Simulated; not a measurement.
# Ba6B2P4, PBE: a self-consistent calculation at fixed positions

Program: an electronic-structure code (development build), plane waves with its own PAW datasets. The cell is a known structure type with other elements put in, at an estimated volume. It was generated, and needn't be a real material.

## Input

Lengths are in Å, energies in eV and positions fractional. Keys for the starting density, mixing and convergence are left out.

```yaml
crystal:
  lattice:
    - [4.745243, 4.508032, 0.0]
    - [4.745243, -4.508032, 0.0]
    - [3.272069, 0.0, -8.530703]
  atoms:
    - { symbol: Ba, position: [0.15584, 0.25552, 0.51826] }
    - { symbol: Ba, position: [0.74448, 0.84416, 0.98174] }
    - { symbol: Ba, position: [0.84416, 0.74448, 0.48174] }
    - { symbol: Ba, position: [0.25552, 0.15584, 0.01826] }
    - { symbol: B, position: [0.71851, 0.28149, 0.75] }
    - { symbol: B, position: [0.28149, 0.71851, 0.25] }
    - { symbol: Ba, position: [0.34576, 0.65424, 0.75] }
    - { symbol: Ba, position: [0.65424, 0.34576, 0.25] }
    - { symbol: P, position: [0.59556, 0.15006, 0.64501] }
    - { symbol: P, position: [0.84994, 0.40444, 0.85499] }
    - { symbol: P, position: [0.40444, 0.84994, 0.35499] }
    - { symbol: P, position: [0.15006, 0.59556, 0.14501] }
kpoints:
  mp_grid: { grid: [3, 3, 2], shift: [0.0, 0.0, 0.5] }
magnetization:
  spin_polarized: false
scf:
  occupations: { method: fermi_dirac, width: 0.013 }
  lower_state_search: "off"
hamiltonian:
  pseudopotentials: { kind: paw }
  xc: pbe
basis:
  ecutwfc: 420
```

## Result

- Free energy: -39037.9197 eV per cell, -3253.1600 eV per atom (its zero depends on the PAW datasets)
- Energy extrapolated to zero smearing: -39037.9164 eV per cell
- Valence electrons: 86
- k-points at the start of the run: 6
- Spin: not polarised

Electrons near each atom are the smooth valence density's integral over a sphere (radii in Å: Ba 1.40, B 1.15, P 1.39). The spheres may overlap, only waves up to 11 Å⁻¹ are summed, and the values aren't ionic charges.

| Atom | Electrons |
|---|---|
| Ba 1 | 7.40 |
| Ba 2 | 7.40 |
| Ba 3 | 7.40 |
| Ba 4 | 7.40 |
| B 5 | 3.13 |
| B 6 | 3.13 |
| Ba 7 | 7.39 |
| Ba 8 | 7.39 |
| P 9 | 4.65 |
| P 10 | 4.65 |
| P 11 | 4.65 |
| P 12 | 4.65 |

Long-wave Fourier components of the smooth valence density, as its integral over the cell times exp(-iG·r), in electrons:

| h k l | d, Å | Re | Im |
|---|---|---|---|
| 0 1 0 | 6.320 | -3.51 | 0.00 |
| 1 0 0 | 6.320 | -3.51 | 0.00 |
| 0 1 1 | 5.842 | 3.51 | 0.00 |
| 1 0 1 | 5.842 | -3.51 | 0.00 |
| 0 1 -1 | 4.552 | -0.70 | 0.00 |
| 1 0 -1 | 4.552 | 0.70 | 0.00 |
| 1 -1 0 | 4.508 | -1.53 | 0.00 |
| 1 1 0 | 4.431 | -4.12 | 0.00 |
| 0 0 2 | 4.265 | 3.13 | 0.00 |
| 0 1 2 | 4.047 | 6.60 | 0.00 |
| 1 0 2 | 4.047 | 6.60 | 0.00 |
| 1 -1 1 | 3.986 | -6.33 | 0.00 |
| 1 -1 -1 | 3.986 | 6.33 | 0.00 |
| 1 1 2 | 3.835 | -21.1 | 0.00 |

This state isn't known to be the ground state.
